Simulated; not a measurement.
# P2S2Gd2, HSE06: a self-consistent calculation at fixed positions

Program: an electronic-structure code (development build), plane waves with its own PAW datasets. The cell is a known structure type with other elements put in, at an estimated volume. It was generated, and needn't be a real material.

## Input

Lengths are in Å, energies in eV and positions fractional. Keys for the starting density, mixing and convergence are left out.

```yaml
crystal:
  lattice:
    - [3.963185, 0.0, 0.0]
    - [0.0, 3.963185, 0.0]
    - [0.0, 0.0, 8.295353]
  atoms:
    - { symbol: P, position: [0.0, 0.0, 0.0], spin: 0.0 }
    - { symbol: P, position: [0.5, 0.5, 0.0], spin: 0.0 }
    - { symbol: S, position: [0.5, 0.0, 0.65], spin: 0.0 }
    - { symbol: S, position: [0.0, 0.5, 0.35], spin: 0.0 }
    - { symbol: Gd, position: [0.5, 0.0, 0.265], spin: 7.0 }
    - { symbol: Gd, position: [0.0, 0.5, 0.735], spin: 7.0 }
kpoints:
  mp_grid: { grid: [3, 3, 1], shift: [0, 0, 0] }
magnetization:
  spin_polarized: true
scf:
  occupations: { method: fermi_dirac }
hamiltonian:
  pseudopotentials: { kind: paw }
  xc: hse06
total_charge: -1
basis:
  ecutwfc: 420
```

## Result

The hybrid ran on the mesh above. Its free energy and density were then corrected to a 5×5×2 mesh, by adding the change that a PBE run showed between the two meshes.

- Free energy: -21986.0573 eV per cell, -3664.3429 eV per atom (its zero depends on the PAW datasets)
- Valence electrons: 59
- k-points at the start of the run: 3
- Spin: collinear
- Total spin moment of the cell: about 14.0 μB

Electrons near each atom are the smooth valence density's integral over a sphere (radii in Å: P 1.39, S 1.32, Gd 1.40). The spheres may overlap, only waves up to 11 Å⁻¹ are summed, and the values aren't ionic charges. The spin moments are the program's own, from other spheres that don't overlap.

| Atom | Electrons | Spin moment, μB |
|---|---|---|
| P 1 | 4.44 | -0.04 |
| P 2 | 4.44 | -0.04 |
| S 3 | 5.44 | -0.04 |
| S 4 | 5.44 | -0.04 |
| Gd 5 | 15.68 | 7.04 |
| Gd 6 | 15.68 | 7.04 |

Long-wave Fourier components of the smooth valence density, as its integral over the cell times exp(-iG·r), in electrons:

| h k l | d, Å | Re | Im |
|---|---|---|---|
| 0 0 1 | 8.295 | -0.64 | 0.00 |
| 0 0 2 | 4.148 | -22.1 | 0.00 |
| 0 1 1 | 3.576 | 0.00 | -18.0 |
| 0 1 -1 | 3.576 | 0.00 | 18.0 |
| 1 0 1 | 3.576 | 0.00 | 18.0 |
| 1 0 -1 | 3.576 | 0.00 | -18.0 |
| 0 1 2 | 2.865 | 0.00 | -1.04 |
| 0 1 -2 | 2.865 | 0.00 | 1.04 |
| 1 0 2 | 2.865 | 0.00 | 1.04 |
| 1 0 -2 | 2.865 | 0.00 | -1.04 |
| 1 1 0 | 2.802 | -21.2 | 0.00 |
| 1 -1 0 | 2.802 | -21.2 | 0.00 |
| 0 0 3 | 2.765 | 12.2 | 0.00 |
| 1 1 1 | 2.655 | 6.83 | 0.00 |

This state isn't known to be the ground state.
